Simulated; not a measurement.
# Rh12Pb4, r2SCAN +U: a self-consistent calculation at fixed positions

Program: an electronic-structure code (development build), plane waves with its own PAW datasets. The cell is a slab in vacuum. It was generated, and needn't be a real material.

## Input

Lengths are in Å, energies in eV and positions fractional. Keys for the starting density, mixing and convergence are left out.

```yaml
crystal:
  lattice:
    - [3.766888, 0.0, 0.0]
    - [0.107914, -4.032231, 0.0]
    - [0.0, 0.0, 24.196607]
  atoms:
    - { symbol: Rh, position: [0.960379, 0.485745, 0.119264] }
    - { symbol: Rh, position: [0.939917, 0.404729, 0.289725] }
    - { symbol: Rh, position: [0.868155, 0.413969, 0.439822] }
    - { symbol: Rh, position: [0.854098, 0.454473, 0.59965] }
    - { symbol: Rh, position: [0.51401, 0.49363, 0.04126] }
    - { symbol: Rh, position: [0.467314, 0.471994, 0.209035] }
    - { symbol: Rh, position: [0.436009, 0.38109, 0.365748] }
    - { symbol: Rh, position: [0.396755, 0.370856, 0.518775] }
    - { symbol: Rh, position: [0.508226, 0.92981, 0.115785] }
    - { symbol: Rh, position: [0.420591, 0.967322, 0.277797] }
    - { symbol: Rh, position: [0.379031, 0.921018, 0.439417] }
    - { symbol: Rh, position: [0.333189, 0.910786, 0.608201] }
    - { symbol: Pb, position: [0.963022, 0.044081, 0.044658] }
    - { symbol: Pb, position: [0.997009, 0.954047, 0.205598] }
    - { symbol: Pb, position: [0.875973, 0.90446, 0.362246] }
    - { symbol: Pb, position: [0.857473, 0.928938, 0.5183] }
kpoints:
  mp_grid: { grid: [5, 5, 1], shift: [0.5, 0.0, 0.0] }
magnetization:
  spin_polarized: false
scf:
  occupations: { method: fermi_dirac }
  lower_state_search: "off"
hamiltonian:
  pseudopotentials: { kind: paw }
  xc: r2scan
  hubbard:
    projectors: all-electron-ortho-atomic
    sites: [{ species: Rh, l: d, u_eff: 1.27 }]
basis:
  ecutwfc: 500
```

## Result

- Free energy: -124648.2142 eV per cell, -7790.5134 eV per atom (its zero depends on the PAW datasets)
- Energy extrapolated to zero smearing: -124647.9581 eV per cell
- Valence electrons: 260
- k-points at the start of the run: 13
- Spin: not polarised

Electrons near each atom are the smooth valence density's integral over a sphere (radii in Å: Rh 1.40, Pb 1.40). The spheres may overlap, only waves up to 11 Å⁻¹ are summed, and the values aren't ionic charges.

| Atom | Electrons |
|---|---|
| Rh 1 | 16.55 |
| Rh 2 | 16.61 |
| Rh 3 | 16.63 |
| Rh 4 | 16.20 |
| Rh 5 | 16.47 |
| Rh 6 | 16.49 |
| Rh 7 | 16.71 |
| Rh 8 | 16.54 |
| Rh 9 | 16.60 |
| Rh 10 | 16.75 |
| Rh 11 | 16.65 |
| Rh 12 | 16.09 |
| Pb 13 | 12.45 |
| Pb 14 | 12.47 |
| Pb 15 | 12.53 |
| Pb 16 | 12.43 |

Eigenvalues of the Hubbard occupation matrices (for one spin):

- Rh 1 4d: 0.74 0.78 0.85 0.89 0.94
- Rh 2 4d: 0.76 0.77 0.85 0.89 0.93
- Rh 3 4d: 0.76 0.78 0.85 0.88 0.93
- Rh 4 4d: 0.78 0.79 0.83 0.90 0.91
- Rh 5 4d: 0.80 0.81 0.85 0.88 0.94
- Rh 6 4d: 0.77 0.79 0.86 0.87 0.93
- Rh 7 4d: 0.76 0.78 0.85 0.88 0.92
- Rh 8 4d: 0.75 0.79 0.85 0.89 0.92
- Rh 9 4d: 0.77 0.79 0.86 0.88 0.91
- Rh 10 4d: 0.77 0.79 0.86 0.88 0.92
- Rh 11 4d: 0.77 0.79 0.85 0.88 0.92
- Rh 12 4d: 0.76 0.79 0.86 0.89 0.91

Long-wave Fourier components of the smooth valence density, as its integral over the cell times exp(-iG·r), in electrons:

| h k l | d, Å | Re | Im |
|---|---|---|---|
| 0 0 1 | 24.197 | -53.2 | -105 |
| 0 0 2 | 12.098 | 30.6 | -36.2 |
| 0 0 3 | 8.066 | -5.38 | -6.17 |
| 0 0 4 | 6.049 | -10.3 | -32.3 |
| 0 0 5 | 4.839 | 8.18 | -22.9 |
| 0 0 6 | 4.033 | -24.3 | 6.62 |
| 0 1 0 | 4.032 | -9.88 | -9.08 |
| 0 1 1 | 3.977 | -8.14 | 11.3 |
| 0 1 -1 | 3.977 | 4.40 | 3.68 |
| 0 1 2 | 3.825 | 7.10 | -0.28 |
| 0 1 -2 | 3.825 | -15.2 | -6.66 |
| 1 0 0 | 3.765 | -15.2 | 3.97 |
| 1 0 1 | 3.721 | 3.50 | 12.0 |
| 1 0 -1 | 3.721 | -0.72 | -2.90 |

This state isn't known to be the ground state.
